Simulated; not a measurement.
# B4Ir4Eu2, r2SCAN: a self-consistent calculation at fixed positions

Program: an electronic-structure code (development build), plane waves with its own PAW datasets. The cell matches entry 1510674 of the Crystallography Open Database, at 1.029 times its volume per atom.

## Input

Lengths are in Å, energies in eV and positions fractional. Keys for the starting density, mixing and convergence are left out.

```yaml
crystal:
  lattice:
    - [0.0, 4.71635781, 3.03587455]
    - [5.38723864, 0.0, 3.03587455]
    - [5.38723864, 4.71635781, 0.0]
  atoms:
    - { symbol: B, position: [0.449, 0.801, 0.449] }
    - { symbol: B, position: [0.801, 0.449, 0.801] }
    - { symbol: B, position: [0.551, 0.199, 0.551] }
    - { symbol: B, position: [0.199, 0.551, 0.199] }
    - { symbol: Ir, position: [0.75525, 0.49475, 0.49475] }
    - { symbol: Ir, position: [0.49475, 0.75525, 0.75525] }
    - { symbol: Ir, position: [0.24475, 0.50525, 0.50525] }
    - { symbol: Ir, position: [0.50525, 0.24475, 0.24475] }
    - { symbol: Eu, position: [0.125, 0.125, 0.125] }
    - { symbol: Eu, position: [0.875, 0.875, 0.875] }
kpoints:
  mp_grid: { grid: [4, 4, 4], shift: [0.0, 0.0, 0.0] }
magnetization:
  spin_polarized: false
scf:
  occupations: { method: cold, width: 0.0267 }
hamiltonian:
  pseudopotentials: { kind: paw }
  xc: r2scan
basis:
  ecutwfc: 500
```

## Result

- Free energy: -65974.6773 eV per cell, -6597.4677 eV per atom (its zero depends on the PAW datasets)
- Energy extrapolated to zero smearing: -65974.6772 eV per cell
- Valence electrons: 114
- k-points at the start of the run: 36 (the crystal's symmetry wasn't imposed)
- Spin: not polarised

Electrons near each atom are the smooth valence density's integral over a sphere (radii in Å: B 1.15, Ir 1.40, Eu 1.40). The spheres may overlap, only waves up to 11 Å⁻¹ are summed, and the values aren't ionic charges.

| Atom | Electrons |
|---|---|
| B 1 | 3.09 |
| B 2 | 3.09 |
| B 3 | 3.09 |
| B 4 | 3.09 |
| Ir 5 | 16.39 |
| Ir 6 | 16.39 |
| Ir 7 | 16.39 |
| Ir 8 | 16.39 |
| Eu 9 | 14.68 |
| Eu 10 | 14.68 |

Long-wave Fourier components of the smooth valence density, as its integral over the cell times exp(-iG·r), in electrons:

| h k l | d, Å | Re | Im |
|---|---|---|---|
| 0 0 1 | 4.614 | -10.5 | 0.00 |
| 0 1 0 | 4.614 | -10.5 | 0.00 |
| 1 0 0 | 4.614 | -10.5 | 0.00 |
| 1 1 1 | 4.614 | 10.5 | 0.00 |
| 1 1 2 | 3.549 | -14.6 | 0.00 |
| 1 -1 0 | 3.549 | 14.6 | 0.00 |
| 0 1 2 | 2.938 | -33.1 | 0.01 |
| 0 2 1 | 2.938 | -33.1 | 0.00 |
| 1 2 2 | 2.938 | -33.1 | 0.00 |
| 1 -1 -1 | 2.938 | 33.1 | 0.01 |
| 1 0 2 | 2.703 | 1.86 | 0.00 |
| 1 -1 1 | 2.703 | -1.86 | -0.01 |
| 2 0 1 | 2.703 | 1.86 | 0.00 |
| 2 1 2 | 2.703 | 1.86 | -0.01 |

This state isn't known to be the ground state.
